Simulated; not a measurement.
# Bi2IYO4, PBE: a self-consistent calculation at fixed positions

Program: an electronic-structure code (development build), plane waves with its own PAW datasets. The cell is a crystal's, with a point defect. It was generated, and needn't be a real material.

## Input

Lengths are in Å, energies in eV and positions fractional. Keys for the starting density, mixing and convergence are left out.

```yaml
crystal:
  lattice:
    - [3.96911, 0.047743, 0.003715]
    - [0.047743, 3.902567, 0.054835]
    - [0.009105, 0.134382, 9.73915]
  atoms:
    - { symbol: Bi, position: [0.509376, 0.513669, 0.737013] }
    - { symbol: I, position: [0.514602, 0.504817, 0.257191] }
    - { symbol: "Y", position: [0.007837, 0.01021, 0.993824] }
    - { symbol: Bi, position: [0.012842, 0.005788, 0.502823] }
    - { symbol: O, position: [0.488093, 0.989563, 0.861448] }
    - { symbol: O, position: [0.014578, 0.497913, 0.85753] }
    - { symbol: O, position: [0.491697, 0.005791, 0.136751] }
    - { symbol: O, position: [0.01254, 0.48032, 0.138524] }
kpoints:
  mp_grid: { grid: [5, 5, 2], shift: [0.0, 0.5, 0.5] }
magnetization:
  spin_polarized: false
scf:
  occupations: { method: cold, width: 0.1151 }
  lower_state_search: "off"
hamiltonian:
  pseudopotentials: { kind: paw }
  xc: pbe
basis:
  ecutwfc: 420
```

## Result

- Free energy: -38423.7958 eV per cell, -4802.9745 eV per atom (its zero depends on the PAW datasets)
- Energy extrapolated to zero smearing: -38423.7900 eV per cell
- Valence electrons: 82
- k-points at the start of the run: 25
- Spin: not polarised

Electrons near each atom are the smooth valence density's integral over a sphere (radii in Å: Bi 1.40, I 1.40, Y 1.40, O 0.95). The spheres may overlap, only waves up to 11 Å⁻¹ are summed, and the values aren't ionic charges.

| Atom | Electrons |
|---|---|
| Bi 1 | 12.69 |
| I 2 | 14.83 |
| Y 3 | 8.91 |
| Bi 4 | 12.71 |
| O 5 | 5.66 |
| O 6 | 5.66 |
| O 7 | 5.58 |
| O 8 | 5.58 |

Long-wave Fourier components of the smooth valence density, as the integral over the cell of the density times exp(-iG·r), in electrons:

| h k l | d, Å | Re | Im |
|---|---|---|---|
| 0 0 1 | 9.736 | 9.28 | -1.32 |
| 0 0 2 | 4.868 | -9.04 | -0.34 |
| 1 0 0 | 3.968 | -5.06 | -0.99 |
| 0 1 0 | 3.901 | -4.97 | -0.14 |
| 1 0 1 | 3.676 | -1.11 | 1.97 |
| 1 0 -1 | 3.673 | -2.47 | -3.18 |
| 0 1 1 | 3.656 | -2.77 | 2.03 |
| 0 1 -1 | 3.587 | -0.28 | -2.99 |
| 0 0 3 | 3.245 | -15.5 | 2.97 |
| 0 1 2 | 3.086 | 31.0 | -0.99 |
| 1 0 2 | 3.078 | 31.2 | -1.55 |
| 1 0 -2 | 3.074 | 30.9 | -2.57 |
| 0 1 -2 | 3.003 | 31.9 | -1.99 |
| 1 1 0 | 2.816 | 11.5 | -4.15 |

This state isn't known to be the ground state.
